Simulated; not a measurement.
# Sn2Pb2Na2, PBE: a self-consistent calculation at fixed positions

Program: an electronic-structure code (development build), plane waves with its own PAW datasets. The cell is a known structure type with other elements put in, at an estimated volume. It was generated, and needn't be a real material.

## Input

Lengths are in Å, energies in eV and positions fractional. Keys for the starting density, mixing and convergence are left out.

```yaml
crystal:
  lattice:
    - [4.648564, 0.0, 0.0]
    - [-2.324282, 4.025775, 0.0]
    - [0.0, 0.0, 10.454782]
  atoms:
    - { symbol: Sn, position: [0.3333, 0.6667, 0.25] }
    - { symbol: Sn, position: [0.6666, 0.3333, 0.75] }
    - { symbol: Pb, position: [0.3333, 0.6667, 0.75] }
    - { symbol: Pb, position: [0.6666, 0.3333, 0.25] }
    - { symbol: Na, position: [0.0, 0.0, 0.0] }
    - { symbol: Na, position: [0.0, 0.0, 0.5] }
kpoints:
  mp_grid: { grid: [5, 5, 2], shift: [0.0, 0.0, 0.5] }
magnetization:
  spin_polarized: false
scf:
  occupations: { method: fermi_dirac, width: 0.0525 }
  lower_state_search: "off"
hamiltonian:
  pseudopotentials: { kind: paw }
  xc: pbe
basis:
  ecutwfc: 420
```

## Result

- Free energy: -38832.3097 eV per cell, -6472.0516 eV per atom (its zero depends on the PAW datasets)
- Energy extrapolated to zero smearing: -38832.2892 eV per cell
- Valence electrons: 74
- k-points at the start of the run: 9
- Spin: not polarised

Electrons near each atom are the smooth valence density's integral over a sphere (radii in Å: Sn 1.40, Pb 1.40, Na 1.40). The spheres may overlap, only waves up to 11 Å⁻¹ are summed, and the values aren't ionic charges.

| Atom | Electrons |
|---|---|
| Sn 1 | 12.40 |
| Sn 2 | 12.40 |
| Pb 3 | 12.24 |
| Pb 4 | 12.24 |
| Na 5 | 8.16 |
| Na 6 | 8.16 |

Long-wave Fourier components of the smooth valence density, as its integral over the cell times exp(-iG·r), in electrons:

| h k l | d, Å | Re | Im |
|---|---|---|---|
| 0 0 2 | 5.227 | -29.3 | 0.00 |
| 0 1 0 | 4.026 | -5.07 | 0.00 |
| 1 0 0 | 4.026 | -5.08 | -0.01 |
| 1 -1 0 | 4.026 | -5.08 | -0.01 |
| 0 1 1 | 3.757 | 0.86 | 0.00 |
| 0 1 -1 | 3.757 | -0.86 | 0.00 |
| 1 0 1 | 3.757 | -0.86 | 0.00 |
| 1 0 -1 | 3.757 | 0.86 | 0.00 |
| 1 -1 1 | 3.757 | 0.86 | 0.00 |
| 1 -1 -1 | 3.757 | -0.86 | 0.00 |
| 0 1 2 | 3.189 | 30.0 | 0.00 |
| 0 1 -2 | 3.189 | 30.0 | 0.00 |
| 1 0 2 | 3.189 | 30.0 | 0.01 |
| 1 0 -2 | 3.189 | 30.0 | 0.01 |

This state isn't known to be the ground state.
